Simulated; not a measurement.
# Nb10Pb6, a composed functional: a self-consistent calculation at fixed positions

Program: an electronic-structure code (development build), plane waves with its own PAW datasets. The cell is a slab in vacuum. It was generated, and needn't be a real material.

## Input

Lengths are in Å, energies in eV and positions fractional. Keys for the starting density, mixing and convergence are left out.

```yaml
crystal:
  lattice:
    - [8.378614, 0.0, 0.0]
    - [0.011261, 5.696641, 0.0]
    - [0.0, 0.0, 22.69387377]
  atoms:
    - { symbol: Nb, position: [0.430305, 0.045719, 0.4932736] }
    - { symbol: Nb, position: [0.944097, 0.507873, 0.59678241] }
    - { symbol: Nb, position: [0.930161, 0.027872, 0.59249881] }
    - { symbol: Nb, position: [0.438877, 0.508728, 0.48485914] }
    - { symbol: Pb, position: [0.612003, 0.238305, 0.56971578] }
    - { symbol: Pb, position: [0.254914, 0.762999, 0.58115566] }
    - { symbol: Pb, position: [0.542593, 0.269673, 0.37645643] }
    - { symbol: Pb, position: [0.74147, 0.77222, 0.50059281] }
    - { symbol: Pb, position: [0.128581, 0.248407, 0.50652785] }
    - { symbol: Pb, position: [0.31859, 0.744206, 0.37549993] }
    - { symbol: Nb, position: [0.806343, 0.259014, 0.46178082] }
    - { symbol: Nb, position: [0.04983, 0.760446, 0.4555613] }
    - { symbol: Nb, position: [0.205711, 0.222906, 0.38332062] }
    - { symbol: Nb, position: [0.535621, 0.790843, 0.62544958] }
    - { symbol: Nb, position: [0.308447, 0.268566, 0.61687285] }
    - { symbol: Nb, position: [0.701351, 0.730783, 0.37455042] }
kpoints:
  mp_grid: { grid: [2, 3, 1], shift: [0.5, 0.5, 0.0] }
magnetization:
  spin_polarized: false
scf:
  occupations: { method: fermi_dirac, width: 0.1073 }
  lower_state_search: "off"
hamiltonian:
  pseudopotentials: { kind: paw }
  xc: { exchange: b88, correlation: lyp }
efield:
  axis: 3
  dipole_correction: true
  amplitude: 0.282
basis:
  ecutwfc: 420
```

## Result

- Free energy: -117241.1729 eV per cell, -7327.5733 eV per atom (its zero depends on the PAW datasets)
- Energy extrapolated to zero smearing: -117240.7017 eV per cell
- Valence electrons: 214
- k-points at the start of the run: 3
- Spin: not polarised

Electrons near each atom are the smooth valence density's integral over a sphere (radii in Å: Nb 1.40, Pb 1.40). The spheres may overlap, only waves up to 11 Å⁻¹ are summed, and the values aren't ionic charges.

| Atom | Electrons |
|---|---|
| Nb 1 | 11.50 |
| Nb 2 | 11.17 |
| Nb 3 | 11.23 |
| Nb 4 | 11.36 |
| Pb 5 | 12.45 |
| Pb 6 | 12.38 |
| Pb 7 | 12.24 |
| Pb 8 | 12.35 |
| Pb 9 | 12.42 |
| Pb 10 | 12.20 |
| Nb 11 | 11.12 |
| Nb 12 | 11.08 |
| Nb 13 | 11.13 |
| Nb 14 | 11.15 |
| Nb 15 | 11.15 |
| Nb 16 | 11.02 |

Long-wave Fourier components of the smooth valence density, as its integral over the cell times exp(-iG·r), in electrons:

| h k l | d, Å | Re | Im |
|---|---|---|---|
| 0 0 1 | 22.694 | -181 | -0.29 |
| 0 0 2 | 11.347 | 99.8 | -3.30 |
| 1 0 0 | 8.379 | -20.2 | -10.7 |
| 1 0 1 | 7.860 | 12.6 | 14.7 |
| 1 0 -1 | 7.860 | 14.5 | -0.10 |
| 0 0 3 | 7.565 | -15.5 | 9.86 |
| 1 0 2 | 6.740 | 2.29 | -9.45 |
| 1 0 -2 | 6.740 | -0.02 | 10.6 |
| 0 1 0 | 5.697 | 3.19 | -4.14 |
| 0 0 4 | 5.673 | -33.6 | -13.8 |
| 1 0 3 | 5.615 | -12.8 | -1.98 |
| 1 0 -3 | 5.615 | -12.1 | -14.3 |
| 0 1 1 | 5.525 | -1.99 | 8.19 |
| 0 1 -1 | 5.525 | -4.28 | 2.00 |

This state isn't known to be the ground state.
